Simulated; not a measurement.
# Ir4Y2Si4, PBE: a self-consistent calculation at fixed positions

Program: an electronic-structure code (development build), plane waves with its own PAW datasets. The cell matches entry 1518050 of the Crystallography Open Database, at 1.020 times its volume per atom.

## Input

Lengths are in Å, energies in eV and positions fractional. Keys for the starting density, mixing and convergence are left out.

```yaml
crystal:
  lattice:
    - [4.09865, 0.0, 0.0]
    - [0.0, 4.09865, 0.0]
    - [0.0, 0.0, 9.783614]
  atoms:
    - { symbol: Ir, position: [0.75, 0.25, 0.0] }
    - { symbol: Ir, position: [0.25, 0.75, 0.0] }
    - { symbol: Ir, position: [0.25, 0.25, 0.626] }
    - { symbol: Ir, position: [0.75, 0.75, 0.374] }
    - { symbol: "Y", position: [0.25, 0.25, 0.252] }
    - { symbol: "Y", position: [0.75, 0.75, 0.748] }
    - { symbol: Si, position: [0.75, 0.25, 0.5] }
    - { symbol: Si, position: [0.25, 0.75, 0.5] }
    - { symbol: Si, position: [0.25, 0.25, 0.867] }
    - { symbol: Si, position: [0.75, 0.75, 0.133] }
kpoints:
  mp_grid: { grid: [5, 5, 2], shift: [0.0, 0.0, 0.5] }
magnetization:
  spin_polarized: false
scf:
  occupations: { method: fermi_dirac, width: 0.0235 }
  lower_state_search: "off"
hamiltonian:
  pseudopotentials: { kind: paw }
  xc: pbe
basis:
  ecutwfc: 420
```

## Result

- Free energy: -57992.3349 eV per cell, -5799.2335 eV per atom (its zero depends on the PAW datasets)
- Energy extrapolated to zero smearing: -57992.3254 eV per cell
- Valence electrons: 106
- k-points at the start of the run: 6
- Spin: not polarised

Electrons near each atom are the smooth valence density's integral over a sphere (radii in Å: Ir 1.40, Y 1.40, Si 1.40). The spheres may overlap, only waves up to 11 Å⁻¹ are summed, and the values aren't ionic charges.

| Atom | Electrons |
|---|---|
| Ir 1 | 16.23 |
| Ir 2 | 16.23 |
| Ir 3 | 16.46 |
| Ir 4 | 16.46 |
| Y 5 | 8.89 |
| Y 6 | 8.89 |
| Si 7 | 3.99 |
| Si 8 | 3.99 |
| Si 9 | 4.10 |
| Si 10 | 4.10 |

Long-wave Fourier components of the smooth valence density, as its integral over the cell times exp(-iG·r), in electrons:

| h k l | d, Å | Re | Im |
|---|---|---|---|
| 0 0 1 | 9.784 | 6.98 | 0.00 |
| 0 0 2 | 4.892 | 15.7 | 0.00 |
| 0 1 1 | 3.780 | 6.64 | 0.00 |
| 0 1 -1 | 3.780 | -6.64 | 0.00 |
| 1 0 1 | 3.780 | 6.64 | 0.00 |
| 1 0 -1 | 3.780 | -6.64 | 0.00 |
| 0 0 3 | 3.261 | 32.7 | 0.00 |
| 0 1 2 | 3.142 | -18.2 | 0.00 |
| 0 1 -2 | 3.142 | 18.2 | 0.00 |
| 1 0 2 | 3.142 | -18.2 | 0.00 |
| 1 0 -2 | 3.142 | 18.2 | 0.00 |
| 1 1 0 | 2.898 | -10.0 | 0.00 |
| 1 -1 0 | 2.898 | 10.0 | 0.00 |
| 1 1 1 | 2.779 | 28.6 | 0.00 |

This state isn't known to be the ground state.
